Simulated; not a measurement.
# Ni2Sn2Ti2, a composed functional: a self-consistent calculation at fixed positions

Program: an electronic-structure code (development build), plane waves with its own PAW datasets. The cell is a slab in vacuum. It was generated, and needn't be a real material.

## Input

Lengths are in Å, energies in eV and positions fractional. Keys for the starting density, mixing and convergence are left out.

```yaml
crystal:
  lattice:
    - [4.319288, 0.0, 0.0]
    - [-2.238195, -3.763179, 0.0]
    - [0.0, 0.0, 23.21922852]
  atoms:
    - { symbol: Ni, position: [0.557037, 0.462184, 0.3660759] }
    - { symbol: Ni, position: [0.904442, 0.152021, 0.51903104] }
    - { symbol: Sn, position: [0.542714, 0.449829, 0.48316088] }
    - { symbol: Sn, position: [0.935336, 0.14076, 0.6339241] }
    - { symbol: Ti, position: [0.226837, 0.784304, 0.44604393] }
    - { symbol: Ti, position: [0.582, 0.501854, 0.59580209] }
kpoints:
  mp_grid: { grid: [5, 5, 1], shift: [0.5, 0.0, 0.0] }
magnetization:
  spin_polarized: false
scf:
  occupations: { method: fermi_dirac }
  lower_state_search: "off"
hamiltonian:
  pseudopotentials: { kind: paw }
  xc: { exchange: rpbe, correlation: none }
efield:
  axis: 3
  dipole_correction: true
basis:
  ecutwfc: 420
```

## Result

- Free energy: -28488.7003 eV per cell, -4748.1167 eV per atom (its zero depends on the PAW datasets)
- Energy extrapolated to zero smearing: -28488.5666 eV per cell
- Valence electrons: 88
- k-points at the start of the run: 13
- Spin: not polarised

Electrons near each atom are the smooth valence density's integral over a sphere (radii in Å: Ni 1.38, Sn 1.40, Ti 1.40). The spheres may overlap, only waves up to 11 Å⁻¹ are summed, and the values aren't ionic charges.

| Atom | Electrons |
|---|---|
| Ni 1 | 17.04 |
| Ni 2 | 17.58 |
| Sn 3 | 12.68 |
| Sn 4 | 12.46 |
| Ti 5 | 10.70 |
| Ti 6 | 10.84 |

Long-wave Fourier components of the smooth valence density, as its integral over the cell times exp(-iG·r), in electrons:

| h k l | d, Å | Re | Im |
|---|---|---|---|
| 0 0 1 | 23.219 | -73.7 | 0.44 |
| 0 0 2 | 11.610 | 39.8 | -0.70 |
| 0 0 3 | 7.740 | -7.01 | 0.81 |
| 0 0 4 | 5.805 | -7.57 | -0.65 |
| 0 0 5 | 4.644 | 1.02 | -0.31 |
| 0 0 6 | 3.870 | 15.9 | 2.59 |
| 1 -1 0 | 3.780 | 22.9 | 3.59 |
| 0 1 0 | 3.763 | -15.5 | -17.8 |
| 1 -1 1 | 3.731 | -31.0 | -5.24 |
| 1 -1 -1 | 3.731 | -2.76 | -2.85 |
| 0 1 1 | 3.715 | 18.0 | 26.4 |
| 0 1 -1 | 3.715 | 4.63 | 2.62 |
| 1 0 0 | 3.712 | -8.07 | 15.7 |
| 1 0 1 | 3.666 | 0.51 | 2.29 |

This state isn't known to be the ground state.
